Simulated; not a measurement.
# S4Hf2Fe2, PBE: a self-consistent calculation at fixed positions

Program: an electronic-structure code (development build), plane waves with its own PAW datasets. The cell is a known structure type with other elements put in, at an estimated volume. It was generated, and needn't be a real material.

## Input

Lengths are in Å, energies in eV and positions fractional. Keys for the starting density, mixing and convergence are left out.

```yaml
crystal:
  lattice:
    - [1.71406276, 2.96884358, 0.0]
    - [-1.71406276, 2.96884358, 0.0]
    - [0.0, 0.0, 13.2761407]
  atoms:
    - { symbol: S, position: [0.3333, 0.3334, 0.128] }
    - { symbol: S, position: [0.6666, 0.6667, 0.628] }
    - { symbol: S, position: [0.3333, 0.3334, 0.372] }
    - { symbol: S, position: [0.6667, 0.6667, 0.872] }
    - { symbol: Hf, position: [0.0, 0.0, 0.0] }
    - { symbol: Hf, position: [0.0, 0.0, 0.5] }
    - { symbol: Fe, position: [0.0, 0.0, 0.25], spin: 4, spin_axis: [1.0, 0.0, 0.0] }
    - { symbol: Fe, position: [0.0, 0.0, 0.75], spin: 4, spin_axis: [-0.5, 0.86602, 0.0] }
kpoints:
  mp_grid: { grid: [6, 6, 2], shift: [0.0, 0.0, 0.5] }
magnetization:
  noncollinear: true
  spin_orbit: false
scf:
  occupations: { method: fermi_dirac, width: 0.1119 }
hamiltonian:
  pseudopotentials: { kind: paw }
  xc: pbe
basis:
  ecutwfc: 420
```

## Result

- Free energy: -44018.5517 eV per cell, -5502.3190 eV per atom (its zero depends on the PAW datasets)
- Energy extrapolated to zero smearing: -44018.4392 eV per cell
- Valence electrons: 108
- k-points at the start of the run: 21
- Spin: spinor wavefunctions
- Total spin moment of the cell: about (2.7, 5.3, 0.0) μB

Electrons near each atom are the smooth valence density's integral over a sphere (radii in Å: S 1.32, Hf 1.40, Fe 1.40). The spheres may overlap, only waves up to 11 Å⁻¹ are summed, and the values aren't ionic charges. The spin moments are the program's own, under a smooth weight round each atom that overlaps its neighbours', so an atom can show some of a neighbour's spin and they needn't add up to the total.

| Atom | Electrons | Spin moment (x, y, z), μB |
|---|---|---|
| S 1 | 5.53 | 0.04, 0.07, 0.00 |
| S 2 | 5.53 | 0.04, 0.07, 0.00 |
| S 3 | 5.53 | 0.04, 0.07, 0.00 |
| S 4 | 5.53 | 0.04, 0.07, 0.00 |
| Hf 5 | 24.07 | -0.04, -0.07, 0.00 |
| Hf 6 | 24.07 | -0.04, -0.07, 0.00 |
| Fe 7 | 15.25 | 1.30, 2.51, 0.00 |
| Fe 8 | 15.25 | 1.26, 2.53, 0.00 |

Long-wave Fourier components of the smooth valence density, as its integral over the cell times exp(-iG·r), in electrons:

| h k l | d, Å | Re | Im |
|---|---|---|---|
| 0 0 2 | 6.638 | 16.9 | 0.00 |
| 0 0 4 | 3.319 | 48.7 | 0.00 |
| 0 1 0 | 2.969 | 51.9 | 0.00 |
| 1 0 0 | 2.969 | 51.9 | 0.00 |
| 1 1 0 | 2.969 | 51.9 | 0.00 |
| 0 1 1 | 2.897 | -6.08 | 0.00 |
| 0 1 -1 | 2.897 | 6.08 | 0.00 |
| 1 0 1 | 2.897 | -6.08 | 0.00 |
| 1 0 -1 | 2.897 | 6.08 | 0.00 |
| 1 1 1 | 2.897 | 6.08 | 0.00 |
| 1 1 -1 | 2.897 | -6.08 | 0.00 |
| 0 1 2 | 2.710 | 11.1 | 0.00 |
| 0 1 -2 | 2.710 | 11.1 | 0.00 |
| 1 0 2 | 2.710 | 11.1 | 0.00 |

This state isn't known to be the ground state.
